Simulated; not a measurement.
# As2Co2Cr2, r2SCAN: a self-consistent calculation at fixed positions

Program: an electronic-structure code (development build), plane waves with its own PAW datasets. The cell is a known structure type with other elements put in, at an estimated volume. It was generated, and needn't be a real material.

## Input

Lengths are in Å, energies in eV and positions fractional. Keys for the starting density, mixing and convergence are left out.

```yaml
crystal:
  lattice:
    - [4.232906, 0.0, 0.0]
    - [-2.116453, 3.665809, 0.0]
    - [0.0, 0.0, 5.322166]
  atoms:
    - { symbol: As, position: [0.3333, 0.6667, 0.75] }
    - { symbol: As, position: [0.6666, 0.3333, 0.25] }
    - { symbol: Co, position: [0.3333, 0.6667, 0.25] }
    - { symbol: Co, position: [0.6666, 0.3333, 0.75] }
    - { symbol: Cr, position: [0.0, 0.0, 0.0] }
    - { symbol: Cr, position: [0.0, 0.0, 0.5] }
kpoints:
  mp_grid: { grid: [5, 5, 4], shift: [0.0, 0.0, 0.0] }
magnetization:
  spin_polarized: false
scf:
  occupations: { method: fermi_dirac }
  lower_state_search: "off"
hamiltonian:
  pseudopotentials: { kind: paw }
  xc: r2scan
basis:
  ecutwfc: 500
```

## Result

- Free energy: -26755.2862 eV per cell, -4459.2144 eV per atom (its zero depends on the PAW datasets)
- Energy extrapolated to zero smearing: -26755.1112 eV per cell
- Valence electrons: 92
- k-points at the start of the run: 27
- Spin: not polarised

Electrons near each atom are the smooth valence density's integral over a sphere (radii in Å: As 1.40, Co 1.39, Cr 1.40). The spheres may overlap, only waves up to 11 Å⁻¹ are summed, and the values aren't ionic charges.

| Atom | Electrons |
|---|---|
| As 1 | 14.35 |
| As 2 | 14.35 |
| Co 3 | 16.86 |
| Co 4 | 16.86 |
| Cr 5 | 13.23 |
| Cr 6 | 13.23 |

Long-wave Fourier components of the smooth valence density, as the integral over the cell of the density times exp(-iG·r), in electrons:

| h k l | d, Å | Re | Im |
|---|---|---|---|
| 0 1 0 | 3.666 | -3.99 | 0.00 |
| 1 0 0 | 3.666 | -4.00 | -0.01 |
| 1 -1 0 | 3.666 | -4.00 | -0.01 |
| 0 1 1 | 3.019 | 4.55 | 0.00 |
| 0 1 -1 | 3.019 | -4.55 | 0.00 |
| 1 0 1 | 3.019 | -4.55 | 0.00 |
| 1 0 -1 | 3.019 | 4.55 | 0.00 |
| 1 -1 1 | 3.019 | 4.55 | 0.00 |
| 1 -1 -1 | 3.019 | -4.55 | 0.00 |
| 0 0 2 | 2.661 | -25.0 | 0.00 |
| 0 1 2 | 2.154 | 32.0 | 0.00 |
| 0 1 -2 | 2.154 | 32.0 | 0.00 |
| 1 0 2 | 2.154 | 32.0 | 0.01 |
| 1 0 -2 | 2.154 | 32.0 | 0.01 |

This state isn't known to be the ground state. Spin polarisation was switched off, and a magnetic state may lie much lower.
